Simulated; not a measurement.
# Ru4Rb2, r2SCAN: a self-consistent calculation at fixed positions

Program: an electronic-structure code (development build), plane waves with its own PAW datasets. The cell is a known structure type with other elements put in, at an estimated volume. It was generated, and needn't be a real material.

## Input

Lengths are in Å, energies in eV and positions fractional. Keys for the starting density, mixing and convergence are left out.

```yaml
crystal:
  lattice:
    - [0.0, 4.163725, 4.163725]
    - [4.163725, 0.0, 4.163725]
    - [4.163725, 4.163725, 0.0]
  atoms:
    - { symbol: Ru, position: [0.625, 0.625, 0.625] }
    - { symbol: Ru, position: [0.125, 0.625, 0.625] }
    - { symbol: Ru, position: [0.625, 0.625, 0.125] }
    - { symbol: Ru, position: [0.625, 0.125, 0.625] }
    - { symbol: Rb, position: [0.0, 0.0, 0.0] }
    - { symbol: Rb, position: [0.25, 0.25, 0.25] }
kpoints:
  mp_grid: { grid: [4, 4, 4], shift: [0.0, 0.0, 0.0] }
magnetization:
  spin_polarized: false
scf:
  occupations: { method: fermi_dirac }
  lower_state_search: "off"
hamiltonian:
  pseudopotentials: { kind: paw }
  xc: r2scan
basis:
  ecutwfc: 500
```

## Result

- Free energy: -30109.0620 eV per cell, -5018.1770 eV per atom (its zero depends on the PAW datasets)
- Energy extrapolated to zero smearing: -30108.7836 eV per cell
- Valence electrons: 82
- k-points at the start of the run: 8
- Spin: not polarised

Electrons near each atom are the smooth valence density's integral over a sphere (radii in Å: Ru 1.40, Rb 1.40). The spheres may overlap, only waves up to 11 Å⁻¹ are summed, and the values aren't ionic charges.

| Atom | Electrons |
|---|---|
| Ru 1 | 14.74 |
| Ru 2 | 14.74 |
| Ru 3 | 14.74 |
| Ru 4 | 14.74 |
| Rb 5 | 7.55 |
| Rb 6 | 7.55 |

Long-wave Fourier components of the smooth valence density, as its integral over the cell times exp(-iG·r), in electrons:

| h k l | d, Å | Re | Im |
|---|---|---|---|
| 0 0 1 | 4.808 | -12.0 | 12.0 |
| 0 1 0 | 4.808 | -12.0 | 12.0 |
| 1 0 0 | 4.808 | -12.0 | 12.0 |
| 1 1 1 | 4.808 | -12.0 | -12.0 |
| 0 1 -1 | 2.944 | 8.04 | 0.00 |
| 1 0 -1 | 2.944 | 8.04 | 0.00 |
| 1 1 2 | 2.944 | 8.04 | 0.00 |
| 1 -1 0 | 2.944 | 8.04 | 0.00 |
| 1 2 1 | 2.944 | 8.04 | 0.00 |
| 2 1 1 | 2.944 | 8.04 | 0.00 |
| 0 1 2 | 2.511 | 14.5 | 14.5 |
| 0 2 1 | 2.511 | 14.5 | 14.5 |
| 1 0 2 | 2.511 | 14.5 | 14.5 |
| 1 -1 1 | 2.511 | 14.5 | -14.5 |

This state isn't known to be the ground state.
